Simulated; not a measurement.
# Pd2, PBE: a self-consistent calculation at fixed positions

Program: an electronic-structure code (development build), plane waves with its own PAW datasets. The system is an isolated atom, molecule or cluster in a periodic box.

## Input

Lengths are in Å, energies in eV and positions fractional. Keys for the starting density, mixing and convergence are left out.

```yaml
crystal:
  lattice:
    - [13.304572, 0.0, 0.0]
    - [0.0, 11.975511, 0.0]
    - [0.0, 0.0, 12.162873]
  atoms:
    - { symbol: Pd, position: [0.973892, 0.648963, 0.701555] }
    - { symbol: Pd, position: [0.865424, 0.480842, 0.869753] }
kpoints:
  mp_grid: { grid: [1, 1, 1], shift: [0.0, 0.0, 0.0] }
magnetization:
  spin_polarized: false
scf:
  occupations: { method: fermi_dirac }
  lower_state_search: "off"
hamiltonian:
  pseudopotentials: { kind: paw }
  xc: pbe
basis:
  ecutwfc: 420
```

## Result

- Free energy: -13939.0041 eV per cell, -6969.5021 eV per atom (its zero depends on the PAW datasets)
- Energy extrapolated to zero smearing: -13938.8647 eV per cell
- Valence electrons: 36
- k-points at the start of the run: 1
- Spin: not polarised

Electrons near each atom are the smooth valence density's integral over a sphere (radii in Å: Pd 1.40). The spheres may overlap, only waves up to 11 Å⁻¹ are summed, and the values aren't ionic charges.

| Atom | Electrons |
|---|---|
| Pd 1 | 16.91 |
| Pd 2 | 16.91 |

Long-wave Fourier components of the smooth valence density, as its integral over the cell times exp(-iG·r), in electrons:

| h k l | d, Å | Re | Im |
|---|---|---|---|
| 1 0 0 | 13.305 | 29.0 | 16.0 |
| 0 0 1 | 12.163 | 6.71 | 29.5 |
| 0 1 0 | 11.976 | -27.7 | 12.0 |
| 1 0 1 | 8.977 | -9.29 | 32.2 |
| 1 0 -1 | 8.977 | 14.7 | -16.5 |
| 1 1 0 | 8.901 | -22.0 | -2.14 |
| 1 -1 0 | 8.901 | -20.5 | -26.5 |
| 0 1 1 | 8.533 | -20.0 | -27.4 |
| 0 1 -1 | 8.533 | 3.07 | 16.5 |
| 1 1 1 | 7.183 | -3.96 | -31.0 |
| 1 1 -1 | 7.183 | -1.85 | 5.56 |
| 1 -1 1 | 7.183 | 15.9 | -19.3 |
| 1 -1 -1 | 7.183 | -28.3 | 13.1 |
| 2 0 0 | 6.652 | 13.5 | 21.5 |

This state isn't known to be the ground state.
